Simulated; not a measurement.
# Se5Co2Ca5, r2SCAN: a self-consistent calculation at fixed positions

Program: an electronic-structure code (development build), plane waves with its own PAW datasets. The cell is a known structure type with other elements put in, then strained and with its atoms displaced. It was generated, and needn't be a real material.

## Input

Lengths are in Å, energies in eV and positions fractional. Keys for the starting density, mixing and convergence are left out.

```yaml
crystal:
  lattice:
    - [0.010653, 0.038702, 6.450548]
    - [4.823886, -4.848147, 3.204649]
    - [4.770491, 4.805405, -3.188983]
  atoms:
    - { symbol: Se, position: [0.99757, 0.321224, 0.300818] }
    - { symbol: Se, position: [0.306798, 0.666188, 0.293072] }
    - { symbol: Se, position: [0.003914, 0.706274, 0.684213] }
    - { symbol: Se, position: [0.694713, 0.294964, 0.68642] }
    - { symbol: Co, position: [0.745088, 0.48841, 0.496399] }
    - { symbol: Co, position: [0.237507, 0.500463, 0.493589] }
    - { symbol: Se, position: [0.504475, 0.99832, 0.995585] }
    - { symbol: Ca, position: [0.994879, 0.991874, 0.009643] }
    - { symbol: Ca, position: [0.518411, 0.983124, 0.406995] }
    - { symbol: Ca, position: [0.520288, 0.576438, 0.993943] }
    - { symbol: Ca, position: [0.106239, 0.020557, 0.566918] }
    - { symbol: Ca, position: [0.078429, 0.428815, 0.99931] }
kpoints:
  mp_grid: { grid: [4, 3, 3], shift: [0.5, 0.0, 0.5] }
magnetization:
  spin_polarized: false
scf:
  occupations: { method: methfessel_paxton, width: 0.0155 }
  lower_state_search: "off"
hamiltonian:
  pseudopotentials: { kind: paw }
  xc: r2scan
basis:
  ecutwfc: 500
```

## Result

- Free energy: -46774.8058 eV per cell, -3897.9005 eV per atom (its zero depends on the PAW datasets)
- Energy extrapolated to zero smearing: -46774.8058 eV per cell
- Valence electrons: 164
- k-points at the start of the run: 18
- Spin: not polarised

Electrons near each atom are the smooth valence density's integral over a sphere (radii in Å: Se 1.40, Co 1.39, Ca 1.40). The spheres may overlap, only waves up to 11 Å⁻¹ are summed, and the values aren't ionic charges.

| Atom | Electrons |
|---|---|
| Se 1 | 15.26 |
| Se 2 | 15.21 |
| Se 3 | 15.18 |
| Se 4 | 15.17 |
| Co 5 | 16.52 |
| Co 6 | 16.65 |
| Se 7 | 15.02 |
| Ca 8 | 8.43 |
| Ca 9 | 8.43 |
| Ca 10 | 8.43 |
| Ca 11 | 8.42 |
| Ca 12 | 8.45 |

Long-wave Fourier components of the smooth valence density, as its integral over the cell times exp(-iG·r), in electrons:

| h k l | d, Å | Re | Im |
|---|---|---|---|
| 0 1 0 | 6.849 | -28.8 | -0.99 |
| 0 0 1 | 6.788 | -26.7 | -3.07 |
| 1 0 0 | 5.399 | 10.6 | -6.12 |
| 1 1 0 | 5.361 | 9.05 | -4.65 |
| 1 0 -1 | 5.345 | 8.39 | -5.59 |
| 1 1 -1 | 5.340 | 7.95 | -8.61 |
| 0 1 -1 | 4.846 | 31.0 | -2.28 |
| 0 1 1 | 4.797 | 31.8 | 7.39 |
| 1 -1 0 | 3.617 | -32.7 | 7.40 |
| 1 0 1 | 3.604 | -31.8 | 4.41 |
| 1 -1 -1 | 3.590 | -31.6 | 5.64 |
| 1 2 -1 | 3.586 | -25.7 | 8.99 |
| 1 2 0 | 3.582 | -35.5 | 3.96 |
| 1 1 1 | 3.582 | -28.9 | 5.89 |

This state isn't known to be the ground state.
